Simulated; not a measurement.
# Sr2Cl3S, PBE: a self-consistent calculation at fixed positions

Program: an electronic-structure code (development build), plane waves with its own PAW datasets. The cell is a crystal's, with a point defect. It was generated, and needn't be a real material.

## Input

Lengths are in Å, energies in eV and positions fractional. Keys for the starting density, mixing and convergence are left out.

```yaml
crystal:
  lattice:
    - [-3.408631, -0.006771, 3.424532]
    - [3.43903, -0.017872, 3.454931]
    - [-0.011102, 6.839407, -0.024643]
  atoms:
    - { symbol: Sr, position: [0.051623, 0.044986, 0.995412] }
    - { symbol: Sr, position: [0.509795, 0.531614, 0.551497] }
    - { symbol: Cl, position: [0.026939, 0.502361, 0.247083] }
    - { symbol: S, position: [0.529665, 0.948216, 0.721896] }
    - { symbol: Cl, position: [0.008989, 0.476419, 0.754003] }
    - { symbol: Cl, position: [0.554451, 0.989619, 0.23421] }
kpoints:
  mp_grid: { grid: [4, 4, 3], shift: [0.5, 0.0, 0.5] }
magnetization:
  spin_polarized: false
scf:
  occupations: { method: fermi_dirac, width: 0.0118 }
hamiltonian:
  pseudopotentials: { kind: paw }
  xc: pbe
total_charge: 2
basis:
  ecutwfc: 420
```

## Result

- Free energy: -11246.1563 eV per cell, -1874.3594 eV per atom (its zero depends on the PAW datasets)
- Energy extrapolated to zero smearing: -11246.1535 eV per cell
- Valence electrons: 45
- k-points at the start of the run: 24
- Spin: not polarised

Electrons near each atom are the smooth valence density's integral over a sphere (radii in Å: Sr 1.40, Cl 1.28, S 1.32). The spheres may overlap, only waves up to 11 Å⁻¹ are summed, and the values aren't ionic charges.

| Atom | Electrons |
|---|---|
| Sr 1 | 7.97 |
| Sr 2 | 8.12 |
| Cl 3 | 5.99 |
| S 4 | 4.98 |
| Cl 5 | 6.10 |
| Cl 6 | 5.94 |

Long-wave Fourier components of the smooth valence density, as its integral over the cell times exp(-iG·r), in electrons:

| h k l | d, Å | Re | Im |
|---|---|---|---|
| 0 0 1 | 6.839 | 0.39 | 1.69 |
| 0 1 0 | 4.875 | -1.48 | 0.45 |
| 1 0 0 | 4.832 | 1.12 | -0.42 |
| 0 1 -1 | 3.983 | 11.5 | -0.13 |
| 0 1 1 | 3.956 | 10.6 | -5.97 |
| 1 0 -1 | 3.951 | 11.5 | -1.39 |
| 1 0 1 | 3.941 | 12.1 | -3.12 |
| 1 1 0 | 3.440 | -5.51 | -3.46 |
| 1 -1 0 | 3.424 | -3.81 | 5.14 |
| 0 0 2 | 3.420 | -5.47 | -4.83 |
| 1 1 -1 | 3.082 | -3.34 | -3.77 |
| 1 -1 1 | 3.066 | -0.09 | 1.76 |
| 1 1 1 | 3.064 | 2.32 | 0.92 |
| 1 -1 -1 | 3.058 | 0.46 | -3.51 |

This state isn't known to be the ground state.
